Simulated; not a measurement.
# NdW3, a composed functional: a self-consistent calculation at fixed positions

Program: an electronic-structure code (development build), plane waves with its own PAW datasets. The cell is a known structure type with other elements put in, at an estimated volume. It was generated, and needn't be a real material.

## Input

Lengths are in Å, energies in eV and positions fractional. Keys for the starting density, mixing and convergence are left out.

```yaml
crystal:
  lattice:
    - [4.125095, 0.0, 0.0]
    - [0.0, 4.125095, 0.0]
    - [0.0, 0.0, 4.125095]
  atoms:
    - { symbol: Nd, position: [0.0, 0.0, 0.0] }
    - { symbol: W, position: [0.0, 0.5, 0.5] }
    - { symbol: W, position: [0.5, 0.0, 0.5] }
    - { symbol: W, position: [0.5, 0.5, 0.0] }
kpoints:
  mp_grid: { grid: [4, 4, 4], shift: [0.0, 0.0, 0.0] }
magnetization:
  spin_polarized: false
scf:
  occupations: { method: fermi_dirac }
  lower_state_search: standard
hamiltonian:
  pseudopotentials: { kind: paw }
  xc: { exchange: r2scan, correlation: pbesol }
basis:
  ecutwfc: 500
```

## Result

- Free energy: -38577.8491 eV per cell, -9644.4623 eV per atom (its zero depends on the PAW datasets)
- Energy extrapolated to zero smearing: -38577.6602 eV per cell
- Valence electrons: 56
- k-points at the start of the run: 10
- Spin: not polarised

Electrons near each atom are the smooth valence density's integral over a sphere (radii in Å: Nd 1.40, W 1.40). The spheres may overlap, only waves up to 11 Å⁻¹ are summed, and the values aren't ionic charges.

| Atom | Electrons |
|---|---|
| Nd 1 | 12.15 |
| W 2 | 12.55 |
| W 3 | 12.55 |
| W 4 | 12.55 |

Long-wave Fourier components of the smooth valence density, as its integral over the cell times exp(-iG·r), in electrons:

| h k l | d, Å | Re | Im |
|---|---|---|---|
| 0 0 1 | 4.125 | -0.62 | 0.00 |
| 0 1 0 | 4.125 | -0.62 | 0.00 |
| 1 0 0 | 4.125 | -0.62 | 0.00 |
| 0 1 1 | 2.917 | -0.83 | 0.00 |
| 0 1 -1 | 2.917 | -0.83 | 0.00 |
| 1 0 1 | 2.917 | -0.83 | 0.00 |
| 1 0 -1 | 2.917 | -0.83 | 0.00 |
| 1 1 0 | 2.917 | -0.83 | 0.00 |
| 1 -1 0 | 2.917 | -0.83 | 0.00 |
| 1 1 1 | 2.382 | 20.5 | 0.00 |
| 1 1 -1 | 2.382 | 20.5 | 0.00 |
| 1 -1 1 | 2.382 | 20.5 | 0.00 |
| 1 -1 -1 | 2.382 | 20.5 | 0.00 |
| 0 0 2 | 2.062 | 15.6 | 0.00 |

This state isn't known to be the ground state.
